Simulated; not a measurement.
# NaBr6YCs2, r2SCAN: a self-consistent calculation at fixed positions

Program: an electronic-structure code (development build), plane waves with its own PAW datasets. The cell is strained, with displaced atoms. It was generated, and needn't be a real material.

## Input

Lengths are in Å, energies in eV and positions fractional. Keys for the starting density, mixing and convergence are left out.

```yaml
crystal:
  lattice:
    - [-0.040551, 5.500639, 5.534154]
    - [5.43536, -0.07171, 5.565313]
    - [5.401625, 5.498063, -0.037975]
  atoms:
    - { symbol: Na, position: [0.503545, 0.500368, 0.498494], spin: 0.1 }
    - { symbol: Br, position: [0.757828, 0.239448, 0.244063], spin: 0.1 }
    - { symbol: Br, position: [0.246446, 0.756367, 0.238239], spin: 0.1 }
    - { symbol: Br, position: [0.23983, 0.75695, 0.763581], spin: 0.1 }
    - { symbol: Br, position: [0.75707, 0.239392, 0.753155], spin: 0.1 }
    - { symbol: Br, position: [0.240433, 0.238817, 0.756983], spin: 0.1 }
    - { symbol: Br, position: [0.76003, 0.759594, 0.240532], spin: 0.1 }
    - { symbol: "Y", position: [0.995524, 0.000647, 0.999463], spin: 0.1 }
    - { symbol: Cs, position: [0.255963, 0.242952, 0.246554], spin: 0.1 }
    - { symbol: Cs, position: [0.757428, 0.750526, 0.748171], spin: 0.1 }
kpoints:
  mp_grid: { grid: [3, 3, 3], shift: [0.0, 0.5, 0.5] }
magnetization:
  spin_polarized: true
scf:
  occupations: { method: fermi_dirac, width: 0.0978 }
hamiltonian:
  pseudopotentials: { kind: paw }
  xc: r2scan
basis:
  ecutwfc: 500
total_charge: 1.0
```

## Result

- Free energy: -33500.5868 eV per cell, -3350.0587 eV per atom (its zero depends on the PAW datasets)
- Energy extrapolated to zero smearing: -33500.4659 eV per cell
- Valence electrons: 79
- k-points at the start of the run: 14
- Spin: collinear, with every site's spin moment under 0.01 μB

Electrons near each atom are the smooth valence density's integral over a sphere (radii in Å: Na 1.40, Br 1.40, Y 1.40, Cs 1.40). The spheres may overlap, only waves up to 11 Å⁻¹ are summed, and the values aren't ionic charges.

| Atom | Electrons |
|---|---|
| Na 1 | 8.27 |
| Br 2 | 6.11 |
| Br 3 | 6.08 |
| Br 4 | 6.12 |
| Br 5 | 6.10 |
| Br 6 | 6.09 |
| Br 7 | 6.11 |
| Y 8 | 8.95 |
| Cs 9 | 6.66 |
| Cs 10 | 6.66 |

Long-wave Fourier components of the smooth valence density, as its integral over the cell times exp(-iG·r), in electrons:

| h k l | d, Å | Re | Im |
|---|---|---|---|
| 0 1 0 | 6.419 | 3.08 | 0.00 |
| 1 0 0 | 6.372 | 2.54 | 0.43 |
| 0 0 1 | 6.366 | 2.64 | -0.04 |
| 1 1 1 | 6.309 | 2.12 | 0.38 |
| 1 1 0 | 5.568 | 14.8 | 0.47 |
| 1 0 1 | 5.535 | 14.7 | 0.19 |
| 0 1 1 | 5.438 | 14.7 | 0.31 |
| 0 1 -1 | 3.950 | 14.8 | 0.34 |
| 1 -1 0 | 3.906 | 14.6 | -0.32 |
| 2 1 1 | 3.901 | 14.6 | -0.54 |
| 1 0 -1 | 3.893 | 14.6 | -1.10 |
| 1 2 1 | 3.888 | 14.6 | 0.34 |
| 1 1 2 | 3.853 | 14.5 | 0.20 |
| 1 2 0 | 3.363 | -1.91 | 0.30 |

This state isn't known to be the ground state.
